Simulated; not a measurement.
# P8As4, r2SCAN: a self-consistent calculation at fixed positions

Program: an electronic-structure code (development build), plane waves with its own PAW datasets. The cell is a known structure type with other elements put in, then strained and with its atoms displaced. It was generated, and needn't be a real material.

## Input

Lengths are in Å, energies in eV and positions fractional. Keys for the starting density, mixing and convergence are left out.

```yaml
crystal:
  lattice:
    - [6.239738, -0.000288, -0.102]
    - [-0.000239, 4.993256, 0.028988]
    - [2.997249, 0.041725, 7.372327]
  atoms:
    - { symbol: P, position: [0.826816, 0.112331, 0.568409] }
    - { symbol: P, position: [0.654497, 0.622811, 0.930476] }
    - { symbol: P, position: [0.165094, 0.883589, 0.433197] }
    - { symbol: P, position: [0.337652, 0.390852, 0.078579] }
    - { symbol: As, position: [0.728897, 0.437139, 0.404285] }
    - { symbol: As, position: [0.782106, 0.972857, 0.073389] }
    - { symbol: As, position: [0.265948, 0.519148, 0.589451] }
    - { symbol: As, position: [0.212809, 0.025124, 0.925536] }
    - { symbol: P, position: [0.554437, 0.783087, 0.694013] }
    - { symbol: P, position: [0.931934, 0.271616, 0.818945] }
    - { symbol: P, position: [0.450221, 0.240863, 0.28915] }
    - { symbol: P, position: [0.038932, 0.736736, 0.195207] }
kpoints:
  mp_grid: { grid: [3, 4, 3], shift: [0.5, 0.0, 0.0] }
magnetization:
  spin_polarized: false
scf:
  occupations: { method: fermi_dirac, width: 0.0182 }
  lower_state_search: "off"
hamiltonian:
  pseudopotentials: { kind: paw }
  xc: r2scan
basis:
  ecutwfc: 500
```

## Result

- Free energy: -25525.1591 eV per cell, -2127.0966 eV per atom (its zero depends on the PAW datasets)
- Energy extrapolated to zero smearing: -25525.1559 eV per cell
- Valence electrons: 100
- k-points at the start of the run: 19
- Spin: not polarised

Electrons near each atom are the smooth valence density's integral over a sphere (radii in Å: P 1.39, As 1.40). The spheres may overlap, only waves up to 11 Å⁻¹ are summed, and the values aren't ionic charges.

| Atom | Electrons |
|---|---|
| P 1 | 4.68 |
| P 2 | 4.70 |
| P 3 | 4.52 |
| P 4 | 4.75 |
| As 5 | 14.16 |
| As 6 | 14.26 |
| As 7 | 14.04 |
| As 8 | 14.14 |
| P 9 | 4.52 |
| P 10 | 4.57 |
| P 11 | 4.67 |
| P 12 | 4.54 |

Long-wave Fourier components of the smooth valence density, as its integral over the cell times exp(-iG·r), in electrons:

| h k l | d, Å | Re | Im |
|---|---|---|---|
| 0 0 1 | 7.420 | 2.16 | -0.82 |
| 1 0 0 | 5.819 | 2.18 | 0.77 |
| 1 0 1 | 5.684 | 21.4 | 0.84 |
| 0 1 0 | 4.993 | 0.89 | -2.99 |
| 0 1 1 | 4.165 | 29.9 | 2.83 |
| 0 1 -1 | 4.121 | 33.7 | 1.86 |
| 1 0 -1 | 3.939 | -10.4 | 0.17 |
| 1 0 2 | 3.815 | -0.86 | -0.03 |
| 1 -1 0 | 3.797 | 7.98 | 0.57 |
| 1 1 0 | 3.781 | 12.4 | 1.77 |
| 1 1 1 | 3.760 | -0.45 | -3.22 |
| 1 -1 1 | 3.743 | 1.16 | 0.46 |
| 0 0 2 | 3.710 | 21.1 | 0.10 |
| 2 0 1 | 3.119 | 2.31 | 0.20 |

This state isn't known to be the ground state.
